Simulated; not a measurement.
# Br2As2O8, a composed functional: a self-consistent calculation at fixed positions

Program: an electronic-structure code (development build), plane waves with its own PAW datasets. The cell is a known structure type with other elements put in, then strained and with its atoms displaced. It was generated, and needn't be a real material.

## Input

Lengths are in Å, energies in eV and positions fractional. Keys for the starting density, mixing and convergence are left out.

```yaml
crystal:
  lattice:
    - [0.045489, 5.305872, 0.039092]
    - [5.097532, 0.045489, -0.056966]
    - [2.637111, 2.630663, -5.987572]
  atoms:
    - { symbol: Br, position: [0.507716, 0.531939, 0.0066] }
    - { symbol: Br, position: [0.252926, 0.756449, 0.482441] }
    - { symbol: As, position: [0.000231, 0.998863, 0.988885] }
    - { symbol: As, position: [0.753871, 0.246193, 0.497632] }
    - { symbol: O, position: [0.23962, 0.314809, 0.825809] }
    - { symbol: O, position: [0.044985, 0.191652, 0.347797] }
    - { symbol: O, position: [0.94477, 0.886176, 0.838503] }
    - { symbol: O, position: [0.616817, 0.480011, 0.355012] }
    - { symbol: O, position: [0.511045, 0.953307, 0.66167] }
    - { symbol: O, position: [0.705987, 0.090856, 0.155666] }
    - { symbol: O, position: [0.835484, 0.38685, 0.648314] }
    - { symbol: O, position: [0.147834, 0.768131, 0.151663] }
kpoints:
  mp_grid: { grid: [4, 4, 3], shift: [0.0, 0.5, 0.0] }
magnetization:
  spin_polarized: false
scf:
  occupations: { method: fermi_dirac }
  lower_state_search: "off"
hamiltonian:
  pseudopotentials: { kind: paw }
  xc: { exchange: { slater: 0.26, b88: 0.74 }, correlation: lyp }
basis:
  ecutwfc: 420
```

## Result

- Free energy: -19671.1398 eV per cell, -1639.2616 eV per atom (its zero depends on the PAW datasets)
- Energy extrapolated to zero smearing: -19670.9590 eV per cell
- Valence electrons: 92
- k-points at the start of the run: 24
- Spin: not polarised

Electrons near each atom are the smooth valence density's integral over a sphere (radii in Å: Br 1.40, As 1.40, O 0.95). The spheres may overlap, only waves up to 11 Å⁻¹ are summed, and the values aren't ionic charges.

| Atom | Electrons |
|---|---|
| Br 1 | 5.51 |
| Br 2 | 5.49 |
| As 3 | 17.14 |
| As 4 | 17.56 |
| O 5 | 5.53 |
| O 6 | 5.73 |
| O 7 | 5.93 |
| O 8 | 5.75 |
| O 9 | 5.61 |
| O 10 | 5.55 |
| O 11 | 5.64 |
| O 12 | 5.61 |

Long-wave Fourier components of the smooth valence density, as its integral over the cell times exp(-iG·r), in electrons:

| h k l | d, Å | Re | Im |
|---|---|---|---|
| 0 0 1 | 5.977 | -1.06 | 0.73 |
| 1 0 0 | 4.876 | 13.5 | 12.2 |
| 1 0 1 | 4.822 | 13.1 | -11.9 |
| 0 1 1 | 4.726 | 13.5 | 16.3 |
| 0 1 0 | 4.651 | 12.7 | -13.1 |
| 1 1 1 | 3.708 | 0.85 | 1.01 |
| 1 -1 0 | 3.643 | -1.29 | 1.58 |
| 1 0 -1 | 3.209 | 9.74 | -12.4 |
| 0 1 2 | 3.174 | 10.4 | -8.48 |
| 1 0 2 | 3.163 | 11.0 | 14.3 |
| 1 1 2 | 3.159 | 28.8 | 1.02 |
| 1 -1 -1 | 3.148 | 27.8 | -2.21 |
| 1 1 0 | 3.143 | 29.3 | -1.34 |
| 0 1 -1 | 3.106 | 11.6 | 10.9 |

This state isn't known to be the ground state.
